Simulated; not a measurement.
# ZnF6Si, r2SCAN: a self-consistent calculation at fixed positions

Program: an electronic-structure code (development build), plane waves with its own PAW datasets. The cell is a known structure type with other elements put in, then strained and with its atoms displaced. It was generated, and needn't be a real material.

## Input

Lengths are in Å, energies in eV and positions fractional. Keys for the starting density, mixing and convergence are left out.

```yaml
crystal:
  lattice:
    - [4.966246, 0.02142, 0.003434]
    - [-2.464573, 4.288408, -0.010121]
    - [-2.473912, 1.41377, 4.368104]
  atoms:
    - { symbol: Zn, position: [0.492149, 0.499856, 0.506819] }
    - { symbol: F, position: [0.424069, 0.943549, 0.263549] }
    - { symbol: F, position: [0.046604, 0.224815, 0.254767] }
    - { symbol: F, position: [0.835118, 0.618888, 0.243005] }
    - { symbol: F, position: [0.570029, 0.010142, 0.770801] }
    - { symbol: F, position: [0.993042, 0.812837, 0.772935] }
    - { symbol: F, position: [0.17888, 0.413043, 0.768979] }
    - { symbol: Si, position: [0.013982, 0.029801, 0.976597] }
kpoints:
  mp_grid: { grid: [5, 5, 4], shift: [0.0, 0.5, 0.0] }
magnetization:
  spin_polarized: false
scf:
  occupations: { method: fermi_dirac }
  lower_state_search: "off"
hamiltonian:
  pseudopotentials: { kind: paw }
  xc: r2scan
basis:
  ecutwfc: 500
```

## Result

- Free energy: -8827.3094 eV per cell, -1103.4137 eV per atom (its zero depends on the PAW datasets)
- Energy extrapolated to zero smearing: -8827.3094 eV per cell
- Valence electrons: 58
- k-points at the start of the run: 51
- Spin: not polarised

Electrons near each atom are the smooth valence density's integral over a sphere (radii in Å: Zn 1.40, F 0.96, Si 1.40). The spheres may overlap, only waves up to 11 Å⁻¹ are summed, and the values aren't ionic charges.

| Atom | Electrons |
|---|---|
| Zn 1 | 10.76 |
| F 2 | 6.71 |
| F 3 | 6.70 |
| F 4 | 6.71 |
| F 5 | 6.70 |
| F 6 | 6.74 |
| F 7 | 6.78 |
| Si 8 | 4.91 |

Long-wave Fourier components of the smooth valence density, as its integral over the cell times exp(-iG·r), in electrons:

| h k l | d, Å | Re | Im |
|---|---|---|---|
| 0 0 1 | 4.373 | -5.89 | 0.39 |
| 1 0 0 | 4.099 | -1.03 | -2.54 |
| 0 1 0 | 4.090 | -2.35 | 2.09 |
| 1 -1 -1 | 4.069 | -3.62 | -0.70 |
| 1 0 -1 | 3.607 | 7.77 | 1.18 |
| 1 -1 0 | 3.592 | 5.65 | 2.08 |
| 0 1 1 | 3.589 | 8.16 | 1.18 |
| 0 1 -1 | 2.612 | 9.38 | -0.19 |
| 1 0 1 | 2.610 | 11.6 | 0.03 |
| 1 -1 -2 | 2.600 | 12.7 | 0.90 |
| 1 1 0 | 2.492 | -7.41 | 0.09 |
| 2 -1 -1 | 2.483 | -1.99 | 1.55 |
| 1 -2 -1 | 2.473 | -5.84 | -2.07 |
| 1 0 -2 | 2.243 | -13.0 | 0.20 |

This state isn't known to be the ground state.
